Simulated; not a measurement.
# Ir3LaGa4H2Si2Ca2, PBE: a self-consistent calculation at fixed positions

Program: an electronic-structure code (development build), plane waves with its own PAW datasets. The cell is a stack of two films. It was generated, and needn't be a real material.

## Input

Lengths are in Å, energies in eV and positions fractional. Keys for the starting density, mixing and convergence are left out.

```yaml
crystal:
  lattice:
    - [3.997992, -0.026885, 0.015083]
    - [-0.034798, 5.160236, -0.039234]
    - [0.047045, -0.094546, 12.625795]
  atoms:
    - { symbol: Ir, position: [0.813729, 0.211509, 0.241077] }
    - { symbol: Ir, position: [0.815917, 0.452084, 0.033683] }
    - { symbol: Ir, position: [0.818159, 0.94589, 0.032755] }
    - { symbol: La, position: [0.304776, 0.702406, 0.236905] }
    - { symbol: Ga, position: [0.312215, 0.204773, 0.103366] }
    - { symbol: Ga, position: [0.309555, 0.206302, 0.376029] }
    - { symbol: H, position: [0.067518, 0.642983, 0.675437] }
    - { symbol: H, position: [0.582098, 0.654943, 0.944833] }
    - { symbol: Si, position: [0.581318, 0.152889, 0.588009] }
    - { symbol: Si, position: [0.071763, 0.161822, 0.855668] }
    - { symbol: Ga, position: [0.072143, 0.273781, 0.676889] }
    - { symbol: Ga, position: [0.581148, 0.280522, 0.94603] }
    - { symbol: Ca, position: [0.084439, 0.722886, 0.500395] }
    - { symbol: Ca, position: [0.571167, 0.722047, 0.768382] }
kpoints:
  mp_grid: { grid: [5, 4, 2], shift: [0.0, 0.0, 0.0] }
magnetization:
  spin_polarized: false
scf:
  occupations: { method: fermi_dirac }
  lower_state_search: "off"
hamiltonian:
  pseudopotentials: { kind: paw }
  xc: pbe
basis:
  ecutwfc: 420
```

## Result

- Free energy: -62116.7294 eV per cell, -4436.9092 eV per atom (its zero depends on the PAW datasets)
- Energy extrapolated to zero smearing: -62116.6137 eV per cell
- Valence electrons: 144
- k-points at the start of the run: 22
- Spin: not polarised

Electrons near each atom are the smooth valence density's integral over a sphere (radii in Å: Ir 1.40, La 1.40, Ga 1.40, H 0.66, Si 1.40, Ca 1.40). The spheres may overlap, only waves up to 11 Å⁻¹ are summed, and the values aren't ionic charges.

| Atom | Electrons |
|---|---|
| Ir 1 | 15.90 |
| Ir 2 | 17.58 |
| Ir 3 | 16.21 |
| La 4 | 8.23 |
| Ga 5 | 12.65 |
| Ga 6 | 12.01 |
| H 7 | 0.66 |
| H 8 | 0.66 |
| Si 9 | 3.24 |
| Si 10 | 3.46 |
| Ga 11 | 12.33 |
| Ga 12 | 15.58 |
| Ca 13 | 8.42 |
| Ca 14 | 8.43 |

Long-wave Fourier components of the smooth valence density, as its integral over the cell times exp(-iG·r), in electrons:

| h k l | d, Å | Re | Im |
|---|---|---|---|
| 0 0 1 | 12.624 | 32.5 | -18.9 |
| 0 0 2 | 6.312 | 10.5 | -14.8 |
| 0 1 0 | 5.160 | 2.67 | -37.6 |
| 0 1 -1 | 4.801 | 11.9 | -4.25 |
| 0 1 1 | 4.751 | -13.1 | -19.0 |
| 0 0 3 | 4.208 | 26.7 | -9.83 |
| 0 1 -2 | 4.024 | 1.85 | 2.35 |
| 1 0 0 | 3.998 | 5.36 | 9.52 |
| 0 1 2 | 3.966 | -3.61 | 2.39 |
| 1 0 1 | 3.819 | -10.1 | 31.0 |
| 1 0 -1 | 3.803 | -5.97 | 30.3 |
| 1 0 2 | 3.389 | 4.40 | -3.96 |
| 1 0 -2 | 3.366 | -1.35 | 27.6 |
| 0 1 -3 | 3.285 | -5.56 | -19.9 |

This state isn't known to be the ground state.
